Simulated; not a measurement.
# Sm2Pd6, r2SCAN: a self-consistent calculation at fixed positions

Program: an electronic-structure code (development build), plane waves with its own PAW datasets. The cell is a known structure type with other elements put in, at an estimated volume. It was generated, and needn't be a real material.

## Input

Lengths are in Å, energies in eV and positions fractional. Keys for the starting density, mixing and convergence are left out.

```yaml
crystal:
  lattice:
    - [5.982692, 0.0, 0.0]
    - [0.0, 4.644372, 0.0]
    - [0.0, 0.0, 4.739766]
  atoms:
    - { symbol: Sm, position: [0.0, 0.0, 0.655] }
    - { symbol: Sm, position: [0.5, 0.5, 0.345] }
    - { symbol: Pd, position: [0.0, 0.5, 0.345] }
    - { symbol: Pd, position: [0.5, 0.0, 0.655] }
    - { symbol: Pd, position: [0.25, 0.0, 0.155] }
    - { symbol: Pd, position: [0.75, 0.0, 0.155] }
    - { symbol: Pd, position: [0.75, 0.5, 0.845] }
    - { symbol: Pd, position: [0.25, 0.5, 0.845] }
kpoints:
  mp_grid: { grid: [3, 4, 4], shift: [0.5, 0.5, 0.0] }
magnetization:
  spin_polarized: false
scf:
  occupations: { method: fermi_dirac, width: 0.0794 }
  lower_state_search: standard
hamiltonian:
  pseudopotentials: { kind: paw }
  xc: r2scan
basis:
  ecutwfc: 500
```

## Result

- Free energy: -58425.1096 eV per cell, -7303.1387 eV per atom (its zero depends on the PAW datasets)
- Energy extrapolated to zero smearing: -58424.9391 eV per cell
- Valence electrons: 140
- k-points at the start of the run: 12
- Spin: not polarised

Electrons near each atom are the smooth valence density's integral over a sphere (radii in Å: Sm 1.40, Pd 1.40). The spheres may overlap, only waves up to 11 Å⁻¹ are summed, and the values aren't ionic charges.

| Atom | Electrons |
|---|---|
| Sm 1 | 13.99 |
| Sm 2 | 13.99 |
| Pd 3 | 17.48 |
| Pd 4 | 17.48 |
| Pd 5 | 17.48 |
| Pd 6 | 17.48 |
| Pd 7 | 17.48 |
| Pd 8 | 17.48 |

Long-wave Fourier components of the smooth valence density, as its integral over the cell times exp(-iG·r), in electrons:

| h k l | d, Å | Re | Im |
|---|---|---|---|
| 0 0 1 | 4.740 | 3.29 | 0.00 |
| 1 0 1 | 3.715 | 0.00 | -5.09 |
| 1 0 -1 | 3.715 | 0.00 | 5.09 |
| 1 1 0 | 3.669 | -6.17 | 0.00 |
| 1 -1 0 | 3.669 | -6.17 | 0.00 |
| 0 1 1 | 3.317 | 0.00 | -5.15 |
| 0 1 -1 | 3.317 | 0.00 | 5.15 |
| 2 0 0 | 2.991 | -5.99 | 0.00 |
| 1 1 1 | 2.901 | 3.38 | 0.00 |
| 1 1 -1 | 2.901 | 3.38 | 0.00 |
| 1 -1 1 | 2.901 | 3.38 | 0.00 |
| 1 -1 -1 | 2.901 | 3.38 | 0.00 |
| 2 0 1 | 2.530 | -41.8 | 0.00 |
| 2 0 -1 | 2.530 | -41.8 | 0.00 |

This state isn't known to be the ground state.
